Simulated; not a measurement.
# Hg2GeSe3S, r2SCAN: a self-consistent calculation at fixed positions

Program: an electronic-structure code (development build), plane waves with its own PAW datasets. The cell is a crystal's, with a point defect. It was generated, and needn't be a real material.

## Input

Lengths are in Å, energies in eV and positions fractional. Keys for the starting density, mixing and convergence are left out.

```yaml
crystal:
  lattice:
    - [0.040328, 5.67174, 0.010082]
    - [5.629174, 0.040328, 0.019941]
    - [2.814985, 2.84604, -5.66358]
  atoms:
    - { symbol: Hg, position: [0.21696, 0.723039, 0.558495] }
    - { symbol: Ge, position: [0.825002, 0.260378, 0.477267] }
    - { symbol: Se, position: [0.963332, 0.333187, 0.726866] }
    - { symbol: S, position: [0.698391, 0.618147, 0.229126] }
    - { symbol: Se, position: [0.305138, 0.918478, 0.795466] }
    - { symbol: Se, position: [0.094511, 0.083864, 0.224133] }
    - { symbol: Hg, position: [0.510356, 0.453125, 0.99179] }
kpoints:
  mp_grid: { grid: [4, 4, 3], shift: [0.5, 0.0, 0.5] }
magnetization:
  spin_polarized: false
scf:
  occupations: { method: fermi_dirac }
  lower_state_search: "off"
hamiltonian:
  pseudopotentials: { kind: paw }
  xc: r2scan
total_charge: -1
basis:
  ecutwfc: 500
```

## Result

- Free energy: -49289.4632 eV per cell, -7041.3519 eV per atom (its zero depends on the PAW datasets)
- Energy extrapolated to zero smearing: -49289.4100 eV per cell
- Valence electrons: 109
- k-points at the start of the run: 24
- Spin: not polarised

Electrons near each atom are the smooth valence density's integral over a sphere (radii in Å: Hg 1.40, Ge 1.40, Se 1.40, S 1.32). The spheres may overlap, only waves up to 11 Å⁻¹ are summed, and the values aren't ionic charges.

| Atom | Electrons |
|---|---|
| Hg 1 | 18.90 |
| Ge 2 | 13.00 |
| Se 3 | 15.45 |
| S 4 | 5.25 |
| Se 5 | 15.01 |
| Se 6 | 15.13 |
| Hg 7 | 18.60 |

Long-wave Fourier components of the smooth valence density, as its integral over the cell times exp(-iG·r), in electrons:

| h k l | d, Å | Re | Im |
|---|---|---|---|
| 0 0 1 | 5.678 | -6.11 | 14.2 |
| 1 0 0 | 5.081 | 10.8 | -17.8 |
| 1 0 1 | 5.067 | -13.3 | -0.50 |
| 0 1 0 | 5.057 | -5.81 | -9.28 |
| 0 1 1 | 5.029 | -12.5 | -10.8 |
| 1 1 1 | 4.024 | 0.40 | -1.33 |
| 1 -1 0 | 3.967 | -13.2 | -3.28 |
| 1 1 0 | 3.295 | 36.6 | -32.7 |
| 1 1 2 | 3.272 | 31.9 | 30.6 |
| 1 -1 1 | 3.256 | 32.5 | -44.6 |
| 1 -1 -1 | 3.248 | 37.1 | 21.1 |
| 1 0 -1 | 3.154 | -30.9 | 1.50 |
| 0 1 -1 | 3.151 | 0.23 | 1.37 |
| 1 0 2 | 3.144 | -27.6 | -0.24 |

This state isn't known to be the ground state.
